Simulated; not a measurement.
# In2Ce2Br4, r2SCAN +U: a self-consistent calculation at fixed positions

Program: an electronic-structure code (development build), plane waves with its own PAW datasets. The cell is a known structure type with other elements put in, then strained and with its atoms displaced. It was generated, and needn't be a real material.

## Input

Lengths are in Å, energies in eV and positions fractional. Keys for the starting density, mixing and convergence are left out.

```yaml
crystal:
  lattice:
    - [0.01193, 5.744033, -0.028462]
    - [5.692293, 0.01193, 0.047046]
    - [2.801885, 2.908368, -6.160635]
  atoms:
    - { symbol: In, position: [0.98529, 0.987192, 0.014761] }
    - { symbol: In, position: [0.734431, 0.259792, 0.51069] }
    - { symbol: Ce, position: [0.470898, 0.503106, 0.025635] }
    - { symbol: Ce, position: [0.253501, 0.735901, 0.505771] }
    - { symbol: Br, position: [0.245525, 0.229743, 0.509639] }
    - { symbol: Br, position: [0.99665, 0.507977, 0.007784] }
    - { symbol: Br, position: [0.472032, 0.976219, 0.999804] }
    - { symbol: Br, position: [0.758498, 0.783624, 0.481584] }
kpoints:
  mp_grid: { grid: [4, 4, 3], shift: [0.0, 0.5, 0.5] }
magnetization:
  spin_polarized: false
scf:
  occupations: { method: fermi_dirac }
hamiltonian:
  pseudopotentials: { kind: paw }
  xc: r2scan
  hubbard:
    projectors: all-electron-ortho-atomic
    sites: [{ species: Ce, l: f, u_eff: 3.13 }]
basis:
  ecutwfc: 500
```

## Result

- Free energy: -35575.8061 eV per cell, -4446.9758 eV per atom (its zero depends on the PAW datasets)
- Energy extrapolated to zero smearing: -35575.6588 eV per cell
- Valence electrons: 78
- k-points at the start of the run: 24
- Spin: not polarised

Electrons near each atom are the smooth valence density's integral over a sphere (radii in Å: In 1.40, Ce 1.40, Br 1.40). The spheres may overlap, only waves up to 11 Å⁻¹ are summed, and the values aren't ionic charges.

| Atom | Electrons |
|---|---|
| In 1 | 11.49 |
| In 2 | 11.47 |
| Ce 3 | 9.49 |
| Ce 4 | 9.45 |
| Br 5 | 6.30 |
| Br 6 | 6.29 |
| Br 7 | 6.32 |
| Br 8 | 6.27 |

Eigenvalues of the Hubbard occupation matrices (for one spin):

- Ce 3 4f: 0.01 0.01 0.01 0.01 0.01 0.02 0.55
- Ce 4 4f: 0.01 0.01 0.01 0.01 0.01 0.02 0.55

Long-wave Fourier components of the smooth valence density, as its integral over the cell times exp(-iG·r), in electrons:

| h k l | d, Å | Re | Im |
|---|---|---|---|
| 0 0 1 | 6.169 | -0.10 | -2.02 |
| 1 0 1 | 5.227 | 3.49 | -3.34 |
| 0 1 0 | 5.201 | 2.35 | -0.17 |
| 1 0 0 | 5.188 | 1.51 | 0.71 |
| 0 1 1 | 5.136 | 3.24 | 4.78 |
| 1 1 1 | 4.052 | 0.18 | -0.40 |
| 1 -1 0 | 4.034 | -0.08 | 0.68 |
| 1 -1 1 | 3.406 | 14.0 | -0.96 |
| 1 1 0 | 3.394 | 14.1 | 2.33 |
| 1 1 2 | 3.379 | 13.9 | -2.55 |
| 0 1 -1 | 3.360 | 1.58 | 4.15 |
| 1 0 2 | 3.360 | 1.78 | 2.00 |
| 1 -1 -1 | 3.348 | 13.2 | 3.84 |
| 1 0 -1 | 3.328 | 3.51 | -3.40 |

This state isn't known to be the ground state.
